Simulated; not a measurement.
# CsTeAg5Se2, PBE0: a self-consistent calculation at fixed positions

Program: an electronic-structure code (development build), plane waves with its own PAW datasets. The cell is a known structure type with other elements put in, then strained and with its atoms displaced. It was generated, and needn't be a real material.

## Input

Lengths are in Å, energies in eV and positions fractional. Keys for the starting density, mixing and convergence are left out.

```yaml
crystal:
  lattice:
    - [4.329713, 0.194847, -0.116136]
    - [0.194847, 4.310585, -0.12782]
    - [-0.302679, -0.333132, 11.060813]
  atoms:
    - { symbol: Cs, position: [0.50335, 0.511661, 0.501319] }
    - { symbol: Te, position: [0.499304, 0.489136, 0.998388] }
    - { symbol: Ag, position: [0.994812, 0.994119, 0.998132] }
    - { symbol: Ag, position: [0.018027, 0.499386, 0.193388] }
    - { symbol: Ag, position: [0.492236, 0.998349, 0.198425] }
    - { symbol: Ag, position: [0.003353, 0.500716, 0.805342] }
    - { symbol: Ag, position: [0.486217, 0.010061, 0.803063] }
    - { symbol: Se, position: [0.007979, 0.003435, 0.318557] }
    - { symbol: Se, position: [0.00492, 0.008867, 0.687737] }
kpoints:
  mp_grid: { grid: [3, 3, 1], shift: [0, 0, 0] }
magnetization:
  spin_polarized: false
scf:
  occupations: { method: fermi_dirac, width: 0.0367 }
hamiltonian:
  pseudopotentials: { kind: paw }
  xc: pbe0
basis:
  ecutwfc: 420
```

## Result

The hybrid ran on the mesh above. Its free energy and density were then corrected to a 4×4×2 mesh, by adding the change that a PBE run showed between the two meshes.

- Free energy: -61568.0305 eV per cell, -6840.8923 eV per atom (its zero depends on the PAW datasets)
- Valence electrons: 152
- k-points at the start of the run: 5
- Spin: not polarised

Electrons near each atom are the smooth valence density's integral over a sphere (radii in Å: Cs 1.40, Te 1.40, Ag 1.40, Se 1.40). The spheres may overlap, only waves up to 11 Å⁻¹ are summed, and the values aren't ionic charges.

| Atom | Electrons |
|---|---|
| Cs 1 | 6.70 |
| Te 2 | 14.16 |
| Ag 3 | 17.98 |
| Ag 4 | 18.16 |
| Ag 5 | 18.16 |
| Ag 6 | 18.21 |
| Ag 7 | 18.21 |
| Se 8 | 15.20 |
| Se 9 | 15.28 |

Long-wave Fourier components of the smooth valence density, as its integral over the cell times exp(-iG·r), in electrons:

| h k l | d, Å | Re | Im |
|---|---|---|---|
| 0 0 1 | 11.036 | 37.6 | 0.67 |
| 0 0 2 | 5.518 | -34.7 | 1.37 |
| 1 0 0 | 4.312 | 24.5 | -4.66 |
| 0 1 0 | 4.292 | 24.5 | -1.70 |
| 1 0 -1 | 4.087 | -0.56 | -1.04 |
| 0 1 -1 | 4.079 | -4.18 | -0.56 |
| 1 0 1 | 3.950 | -2.59 | -0.16 |
| 0 1 1 | 3.926 | -1.58 | -0.36 |
| 0 0 3 | 3.679 | -4.54 | -0.39 |
| 0 1 -2 | 3.484 | -17.8 | 0.10 |
| 1 0 -2 | 3.484 | -15.6 | 3.54 |
| 1 0 2 | 3.318 | -15.5 | 4.43 |
| 0 1 2 | 3.299 | -16.3 | 2.39 |
| 1 1 0 | 3.185 | -3.71 | 0.21 |

This state isn't known to be the ground state.
